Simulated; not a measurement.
# F6CrCs2, r2SCAN: a self-consistent calculation at fixed positions

Program: an electronic-structure code (development build), plane waves with its own PAW datasets. The cell is a slab in vacuum. It was generated, and needn't be a real material.

## Input

Lengths are in Å, energies in eV and positions fractional. Keys for the starting density, mixing and convergence are left out.

```yaml
crystal:
  lattice:
    - [6.587721, 0.0, 0.0]
    - [-0.262402, 6.417466, 0.0]
    - [0.0, 0.0, 16.537344]
  atoms:
    - { symbol: F, position: [0.716558, 0.104017, 0.059944] }
    - { symbol: F, position: [0.891659, 0.924826, 0.162076] }
    - { symbol: F, position: [0.101385, 0.710111, 0.057847] }
    - { symbol: F, position: [0.407396, 0.447397, 0.22952] }
    - { symbol: F, position: [0.084294, 0.097738, 0.053228] }
    - { symbol: F, position: [0.735893, 0.734683, 0.058049] }
    - { symbol: Cr, position: [0.910885, 0.912764, 0.051157] }
    - { symbol: Cs, position: [0.906629, 0.438111, 0.196181] }
    - { symbol: Cs, position: [0.400548, 0.924114, 0.193521] }
kpoints:
  mp_grid: { grid: [3, 3, 1], shift: [0.0, 0.0, 0.0] }
magnetization:
  spin_polarized: false
scf:
  occupations: { method: fermi_dirac }
  lower_state_search: "off"
hamiltonian:
  pseudopotentials: { kind: paw }
  xc: r2scan
basis:
  ecutwfc: 500
```

## Result

- Free energy: -19617.1879 eV per cell, -2179.6875 eV per atom (its zero depends on the PAW datasets)
- Energy extrapolated to zero smearing: -19617.0789 eV per cell
- Valence electrons: 74
- k-points at the start of the run: 5
- Spin: not polarised

Electrons near each atom are the smooth valence density's integral over a sphere (radii in Å: F 0.96, Cr 1.40, Cs 1.40). The spheres may overlap, only waves up to 11 Å⁻¹ are summed, and the values aren't ionic charges.

| Atom | Electrons |
|---|---|
| F 1 | 6.74 |
| F 2 | 6.73 |
| F 3 | 6.73 |
| F 4 | 6.66 |
| F 5 | 6.83 |
| F 6 | 6.85 |
| Cr 7 | 16.51 |
| Cs 8 | 6.67 |
| Cs 9 | 6.67 |

Long-wave Fourier components of the smooth valence density, as its integral over the cell times exp(-iG·r), in electrons:

| h k l | d, Å | Re | Im |
|---|---|---|---|
| 0 0 1 | 16.537 | 49.5 | -43.2 |
| 0 0 2 | 8.269 | 9.48 | -43.5 |
| 1 0 0 | 6.582 | 19.0 | 12.5 |
| 0 1 0 | 6.418 | 17.9 | 12.8 |
| 1 0 1 | 6.116 | 24.1 | 7.92 |
| 1 0 -1 | 6.116 | 16.3 | 18.2 |
| 0 1 1 | 5.983 | 24.6 | 7.83 |
| 0 1 -1 | 5.983 | 15.2 | 16.7 |
| 0 0 3 | 5.512 | -0.74 | -21.0 |
| 1 0 2 | 5.150 | 28.1 | -4.00 |
| 1 0 -2 | 5.150 | 7.35 | 25.5 |
| 0 1 2 | 5.070 | 27.6 | -5.98 |
| 0 1 -2 | 5.070 | 8.36 | 23.9 |
| 1 -1 0 | 4.692 | 15.9 | 1.87 |

This state isn't known to be the ground state.
